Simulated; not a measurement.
# F12Bi2Ag, PBE: a self-consistent calculation at fixed positions

Program: an electronic-structure code (development build), plane waves with its own PAW datasets. The cell is strained, with displaced atoms. It was generated, and needn't be a real material.

## Input

Lengths are in Å, energies in eV and positions fractional. Keys for the starting density, mixing and convergence are left out.

```yaml
crystal:
  lattice:
    - [5.059481, 0.012047, -0.010795]
    - [2.290998, 4.89549, 0.078771]
    - [0.149193, 2.35864, 8.543975]
  atoms:
    - { symbol: F, position: [0.344615, 0.237139, 0.219693] }
    - { symbol: F, position: [0.656202, 0.767244, 0.773614] }
    - { symbol: F, position: [0.09454, 0.827017, 0.289569] }
    - { symbol: F, position: [0.883505, 0.251656, 0.706478] }
    - { symbol: F, position: [0.697695, 0.747829, 0.133881] }
    - { symbol: F, position: [0.341026, 0.235121, 0.868495] }
    - { symbol: F, position: [0.734093, 0.244648, 0.349779] }
    - { symbol: F, position: [0.231753, 0.758578, 0.631046] }
    - { symbol: Bi, position: [0.724386, 0.017869, 0.229922] }
    - { symbol: Bi, position: [0.275691, 0.964286, 0.78102] }
    - { symbol: F, position: [0.699034, 0.746574, 0.431822] }
    - { symbol: F, position: [0.338024, 0.215522, 0.551278] }
    - { symbol: F, position: [0.780014, 0.264307, 0.027668] }
    - { symbol: F, position: [0.139647, 0.770507, 0.948862] }
    - { symbol: Ag, position: [0.498827, 0.481225, 0.504275] }
kpoints:
  mp_grid: { grid: [4, 4, 2], shift: [0.5, 0.5, 0.5] }
magnetization:
  spin_polarized: false
scf:
  occupations: { method: fermi_dirac }
  lower_state_search: "off"
hamiltonian:
  pseudopotentials: { kind: paw }
  xc: pbe
basis:
  ecutwfc: 420
```

## Result

- Free energy: -42070.4980 eV per cell, -2804.6999 eV per atom (its zero depends on the PAW datasets)
- Energy extrapolated to zero smearing: -42070.4405 eV per cell
- Valence electrons: 133
- k-points at the start of the run: 16
- Spin: not polarised

Electrons near each atom are the smooth valence density's integral over a sphere (radii in Å: F 0.96, Bi 1.40, Ag 1.40). The spheres may overlap, only waves up to 11 Å⁻¹ are summed, and the values aren't ionic charges.

| Atom | Electrons |
|---|---|
| F 1 | 6.85 |
| F 2 | 6.83 |
| F 3 | 6.92 |
| F 4 | 6.75 |
| F 5 | 6.73 |
| F 6 | 6.69 |
| F 7 | 6.85 |
| F 8 | 6.73 |
| Bi 9 | 14.71 |
| Bi 10 | 13.92 |
| F 11 | 6.75 |
| F 12 | 6.74 |
| F 13 | 6.68 |
| F 14 | 6.72 |
| Ag 15 | 18.20 |

Long-wave Fourier components of the smooth valence density, as its integral over the cell times exp(-iG·r), in electrons:

| h k l | d, Å | Re | Im |
|---|---|---|---|
| 0 0 1 | 8.503 | -13.5 | 0.03 |
| 0 1 1 | 4.709 | 14.1 | -0.71 |
| 0 1 0 | 4.691 | 12.3 | -1.37 |
| 1 0 0 | 4.550 | -21.3 | 3.33 |
| 1 1 0 | 4.353 | 14.2 | 3.95 |
| 0 0 2 | 4.251 | -10.4 | 2.00 |
| 1 0 -1 | 4.209 | -9.75 | 1.11 |
| 1 1 1 | 4.147 | 13.9 | 0.48 |
| 1 0 1 | 3.839 | 41.4 | 1.07 |
| 0 1 2 | 3.716 | -34.6 | 0.89 |
| 0 1 -1 | 3.690 | 18.2 | 3.05 |
| 1 1 -1 | 3.650 | -36.6 | -1.52 |
| 1 1 2 | 3.312 | 13.9 | 4.02 |
| 1 0 -2 | 3.293 | -13.7 | -1.84 |

This state isn't known to be the ground state.
